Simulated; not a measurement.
# N2FeH4Cl2, LDA +U: a self-consistent calculation at fixed positions

Program: an electronic-structure code (development build), plane waves with its own PAW datasets. The cell is a known structure type with other elements put in, at an estimated volume. It was generated, and needn't be a real material.

## Input

Lengths are in Å, energies in eV and positions fractional. Keys for the starting density, mixing and convergence are left out.

```yaml
crystal:
  lattice:
    - [3.624755, 4.199716, 0.0]
    - [3.624755, -4.199716, 0.0]
    - [0.513425, 0.0, -3.562949]
  atoms:
    - { symbol: "N", position: [0.2419, 0.7581, 0.0] }
    - { symbol: "N", position: [0.7581, 0.2419, 0.0] }
    - { symbol: Fe, position: [0.0, 0.0, 0.0] }
    - { symbol: H, position: [0.3866, 0.7704, 0.8558] }
    - { symbol: H, position: [0.2296, 0.6134, 0.1442] }
    - { symbol: H, position: [0.6134, 0.2296, 0.1442] }
    - { symbol: H, position: [0.7704, 0.3866, 0.8558] }
    - { symbol: Cl, position: [0.2381, 0.2381, 0.4396] }
    - { symbol: Cl, position: [0.7619, 0.7619, 0.5604] }
kpoints:
  mp_grid: { grid: [4, 4, 5], shift: [0.5, 0.5, 0.5] }
magnetization:
  spin_polarized: false
scf:
  occupations: { method: fermi_dirac }
  lower_state_search: "off"
hamiltonian:
  pseudopotentials: { kind: paw }
  xc: lda
  hubbard:
    projectors: all-electron-ortho-atomic
    sites: [{ species: Fe, l: d, u_eff: 4.13 }]
basis:
  ecutwfc: 420
```

## Result

- Free energy: -7314.0592 eV per cell, -812.6732 eV per atom (its zero depends on the PAW datasets)
- Energy extrapolated to zero smearing: -7314.0198 eV per cell
- Valence electrons: 44
- k-points at the start of the run: 26
- Spin: not polarised

Electrons near each atom are the smooth valence density's integral over a sphere (radii in Å: N 1.02, Fe 1.40, H 0.66, Cl 1.28). The spheres may overlap, only waves up to 11 Å⁻¹ are summed, and the values aren't ionic charges.

| Atom | Electrons |
|---|---|
| N 1 | 5.31 |
| N 2 | 5.31 |
| Fe 3 | 15.53 |
| H 4 | 1.20 |
| H 5 | 1.20 |
| H 6 | 1.20 |
| H 7 | 1.20 |
| Cl 8 | 6.14 |
| Cl 9 | 6.14 |

Eigenvalues of the Hubbard occupation matrices (for one spin):

- Fe 3 3d: 0.23 0.34 0.70 0.99 0.99

Long-wave Fourier components of the smooth valence density, as its integral over the cell times exp(-iG·r), in electrons:

| h k l | d, Å | Re | Im |
|---|---|---|---|
| 0 1 0 | 5.456 | 14.5 | 0.00 |
| 1 0 0 | 5.456 | 14.5 | 0.00 |
| 1 -1 0 | 4.200 | 12.4 | 0.00 |
| 1 1 0 | 3.588 | 13.0 | 0.00 |
| 0 0 1 | 3.563 | 13.6 | 0.00 |
| 0 1 1 | 3.143 | 7.97 | 0.00 |
| 1 0 1 | 3.143 | 7.97 | 0.00 |
| 0 1 -1 | 2.845 | 13.1 | 0.00 |
| 1 0 -1 | 2.845 | 13.1 | 0.00 |
| 1 1 1 | 2.730 | 24.3 | 0.00 |
| 0 2 0 | 2.728 | -2.36 | 0.00 |
| 2 0 0 | 2.728 | -2.36 | 0.00 |
| 1 -1 1 | 2.717 | -2.08 | 0.00 |
| 1 -1 -1 | 2.717 | -2.08 | 0.00 |

This state isn't known to be the ground state.
